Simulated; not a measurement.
# Rb2F6Ge, PBE: a self-consistent calculation at fixed positions

Program: an electronic-structure code (development build), plane waves with its own PAW datasets. The cell is strained, with displaced atoms. It was generated, and needn't be a real material.

## Input

Lengths are in Å, energies in eV and positions fractional. Keys for the starting density, mixing and convergence are left out.

```yaml
crystal:
  lattice:
    - [5.861628, -0.054339, -0.060518]
    - [-2.977873, 5.13933, -0.03214]
    - [-0.049808, -0.0593, 4.807386]
  atoms:
    - { symbol: Rb, position: [0.326056, 0.659692, 0.70812] }
    - { symbol: Rb, position: [0.683029, 0.347056, 0.305055] }
    - { symbol: F, position: [0.155016, 0.849377, 0.196628] }
    - { symbol: F, position: [0.132193, 0.258749, 0.230776] }
    - { symbol: F, position: [0.710672, 0.854294, 0.266904] }
    - { symbol: F, position: [0.848785, 0.11991, 0.784696] }
    - { symbol: F, position: [0.28815, 0.116949, 0.730924] }
    - { symbol: F, position: [0.84354, 0.704518, 0.810663] }
    - { symbol: Ge, position: [0.965474, 0.013004, 0.020153] }
kpoints:
  mp_grid: { grid: [4, 4, 4], shift: [0.0, 0.0, 0.0] }
magnetization:
  spin_polarized: false
scf:
  occupations: { method: fermi_dirac }
  lower_state_search: "off"
hamiltonian:
  pseudopotentials: { kind: paw }
  xc: pbe
total_charge: 1
basis:
  ecutwfc: 420
```

## Result

- Free energy: -15687.7465 eV per cell, -1743.0829 eV per atom (its zero depends on the PAW datasets)
- Energy extrapolated to zero smearing: -15687.6190 eV per cell
- Valence electrons: 73
- k-points at the start of the run: 36
- Spin: not polarised

Electrons near each atom are the smooth valence density's integral over a sphere (radii in Å: Rb 1.40, F 0.96, Ge 1.40). The spheres may overlap, only waves up to 11 Å⁻¹ are summed, and the values aren't ionic charges.

| Atom | Electrons |
|---|---|
| Rb 1 | 7.44 |
| Rb 2 | 7.43 |
| F 3 | 6.57 |
| F 4 | 6.84 |
| F 5 | 6.71 |
| F 6 | 6.85 |
| F 7 | 6.51 |
| F 8 | 6.63 |
| Ge 9 | 15.90 |

Long-wave Fourier components of the smooth valence density, as its integral over the cell times exp(-iG·r), in electrons:

| h k l | d, Å | Re | Im |
|---|---|---|---|
| 1 -1 0 | 5.125 | 17.1 | 2.87 |
| 0 1 0 | 5.110 | 19.4 | 0.61 |
| 1 0 0 | 5.043 | 17.8 | 3.20 |
| 0 0 1 | 4.806 | 12.7 | -1.54 |
| 0 1 -1 | 3.545 | 14.4 | 2.24 |
| 1 0 -1 | 3.533 | 12.8 | 4.78 |
| 1 -1 -1 | 3.516 | 12.2 | 3.28 |
| 1 -1 1 | 3.495 | 10.8 | 0.15 |
| 0 1 1 | 3.458 | 9.98 | 0.81 |
| 1 0 1 | 3.427 | 16.7 | 0.40 |
| 1 -2 0 | 2.970 | 8.99 | 5.13 |
| 2 -1 0 | 2.930 | 6.86 | 6.82 |
| 1 1 0 | 2.921 | 9.16 | -0.90 |
| 2 -2 0 | 2.563 | -9.41 | 7.66 |

This state isn't known to be the ground state.
